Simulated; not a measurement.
# Pb2Cs2I4Br2, BLYP: a self-consistent calculation at fixed positions

Program: an electronic-structure code (development build), plane waves with its own PAW datasets. The cell is a slab in vacuum. It was generated, and needn't be a real material.

## Input

Lengths are in Å, energies in eV and positions fractional. Keys for the starting density, mixing and convergence are left out.

```yaml
crystal:
  lattice:
    - [5.327519, 0.0, 0.0]
    - [-0.861096, 16.284801, 0.0]
    - [0.0, 0.0, 22.11798024]
  atoms:
    - { symbol: Pb, position: [0.526214, 0.995679, 0.54159451] }
    - { symbol: Pb, position: [0.451967, 0.50881, 0.51213312] }
    - { symbol: Cs, position: [0.484149, 0.266705, 0.61569728] }
    - { symbol: Cs, position: [0.517156, 0.757663, 0.43000876] }
    - { symbol: I, position: [0.023724, 0.141103, 0.54248214] }
    - { symbol: I, position: [0.010097, 0.646816, 0.5240104] }
    - { symbol: I, position: [0.062381, 0.863532, 0.53513408] }
    - { symbol: I, position: [0.039394, 0.352823, 0.52585311] }
    - { symbol: Br, position: [0.565752, 0.995109, 0.38685436] }
    - { symbol: Br, position: [0.520275, 0.494749, 0.38430272] }
kpoints:
  mp_grid: { grid: [4, 2, 1], shift: [0.0, 0.0, 0.0] }
magnetization:
  spin_polarized: false
scf:
  occupations: { method: fermi_dirac }
  lower_state_search: "off"
hamiltonian:
  pseudopotentials: { kind: paw }
  xc: blyp
efield:
  axis: 3
  dipole_correction: true
basis:
  ecutwfc: 420
```

## Result

- Free energy: -70969.4993 eV per cell, -7096.9499 eV per atom (its zero depends on the PAW datasets)
- Energy extrapolated to zero smearing: -70969.4975 eV per cell
- Valence electrons: 128
- k-points at the start of the run: 6
- Spin: not polarised

Electrons near each atom are the smooth valence density's integral over a sphere (radii in Å: Pb 1.40, Cs 1.40, I 1.40, Br 1.40). The spheres may overlap, only waves up to 11 Å⁻¹ are summed, and the values aren't ionic charges.

| Atom | Electrons |
|---|---|
| Pb 1 | 11.73 |
| Pb 2 | 11.78 |
| Cs 3 | 6.68 |
| Cs 4 | 6.66 |
| I 5 | 15.09 |
| I 6 | 15.09 |
| I 7 | 15.08 |
| I 8 | 15.10 |
| Br 9 | 5.91 |
| Br 10 | 5.96 |

Long-wave Fourier components of the smooth valence density, as its integral over the cell times exp(-iG·r), in electrons:

| h k l | d, Å | Re | Im |
|---|---|---|---|
| 0 0 1 | 22.118 | -118 | 10.7 |
| 0 1 0 | 16.285 | 0.94 | 0.76 |
| 0 1 1 | 13.114 | 8.99 | 1.56 |
| 0 1 -1 | 13.114 | -9.69 | -5.90 |
| 0 0 2 | 11.059 | 92.0 | -22.4 |
| 0 1 2 | 9.149 | -15.9 | -1.66 |
| 0 1 -2 | 9.149 | 13.0 | 12.2 |
| 0 2 0 | 8.142 | 9.01 | 2.44 |
| 0 2 1 | 7.641 | -7.79 | -10.5 |
| 0 2 -1 | 7.641 | -8.32 | 6.68 |
| 0 0 3 | 7.373 | -61.8 | 34.8 |
| 0 1 3 | 6.716 | 18.0 | 1.59 |
| 0 1 -3 | 6.716 | -9.42 | -16.8 |
| 0 2 2 | 6.557 | 5.25 | 11.4 |

This state isn't known to be the ground state.
